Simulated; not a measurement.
# Be2Hf2P2, r2SCAN: a self-consistent calculation at fixed positions

Program: an electronic-structure code (development build), plane waves with its own PAW datasets. The cell is a known structure type with other elements put in, at an estimated volume. It was generated, and needn't be a real material.

## Input

Lengths are in Å, energies in eV and positions fractional. Keys for the starting density, mixing and convergence are left out.

```yaml
crystal:
  lattice:
    - [3.922227, 0.0, 0.0]
    - [0.0, 3.922227, 0.0]
    - [0.0, 0.0, 6.54102]
  atoms:
    - { symbol: Be, position: [0.0, 0.0, 0.0] }
    - { symbol: Be, position: [0.5, 0.5, 0.0] }
    - { symbol: Hf, position: [0.5, 0.0, 0.659] }
    - { symbol: Hf, position: [0.0, 0.5, 0.341] }
    - { symbol: P, position: [0.5, 0.0, 0.219] }
    - { symbol: P, position: [0.0, 0.5, 0.781] }
kpoints:
  mp_grid: { grid: [5, 5, 3], shift: [0.5, 0.5, 0.0] }
magnetization:
  spin_polarized: false
scf:
  occupations: { method: fermi_dirac, width: 0.0104 }
  lower_state_search: "off"
hamiltonian:
  pseudopotentials: { kind: paw }
  xc: r2scan
basis:
  ecutwfc: 500
```

## Result

- Free energy: -33172.6544 eV per cell, -5528.7757 eV per atom (its zero depends on the PAW datasets)
- Energy extrapolated to zero smearing: -33172.6524 eV per cell
- Valence electrons: 66
- k-points at the start of the run: 12
- Spin: not polarised

Electrons near each atom are the smooth valence density's integral over a sphere (radii in Å: Be 1.31, Hf 1.40, P 1.39). The spheres may overlap, only waves up to 11 Å⁻¹ are summed, and the values aren't ionic charges.

| Atom | Electrons |
|---|---|
| Be 1 | 1.79 |
| Be 2 | 1.79 |
| Hf 3 | 23.79 |
| Hf 4 | 23.79 |
| P 5 | 4.60 |
| P 6 | 4.60 |

Long-wave Fourier components of the smooth valence density, as its integral over the cell times exp(-iG·r), in electrons:

| h k l | d, Å | Re | Im |
|---|---|---|---|
| 0 0 1 | 6.541 | -20.8 | 0.00 |
| 0 1 1 | 3.364 | 0.00 | 27.0 |
| 0 1 -1 | 3.364 | 0.00 | -27.0 |
| 1 0 1 | 3.364 | 0.00 | -27.0 |
| 1 0 -1 | 3.364 | 0.00 | 27.0 |
| 0 0 2 | 3.271 | -17.5 | 0.00 |
| 1 1 0 | 2.773 | -35.0 | 0.00 |
| 1 -1 0 | 2.773 | -35.0 | 0.00 |
| 1 1 1 | 2.553 | 16.7 | 0.00 |
| 1 1 -1 | 2.553 | 16.7 | 0.00 |
| 1 -1 1 | 2.553 | 16.7 | 0.00 |
| 1 -1 -1 | 2.553 | 16.7 | 0.00 |
| 0 1 2 | 2.512 | 0.00 | -28.3 |
| 0 1 -2 | 2.512 | 0.00 | 28.3 |

This state isn't known to be the ground state.
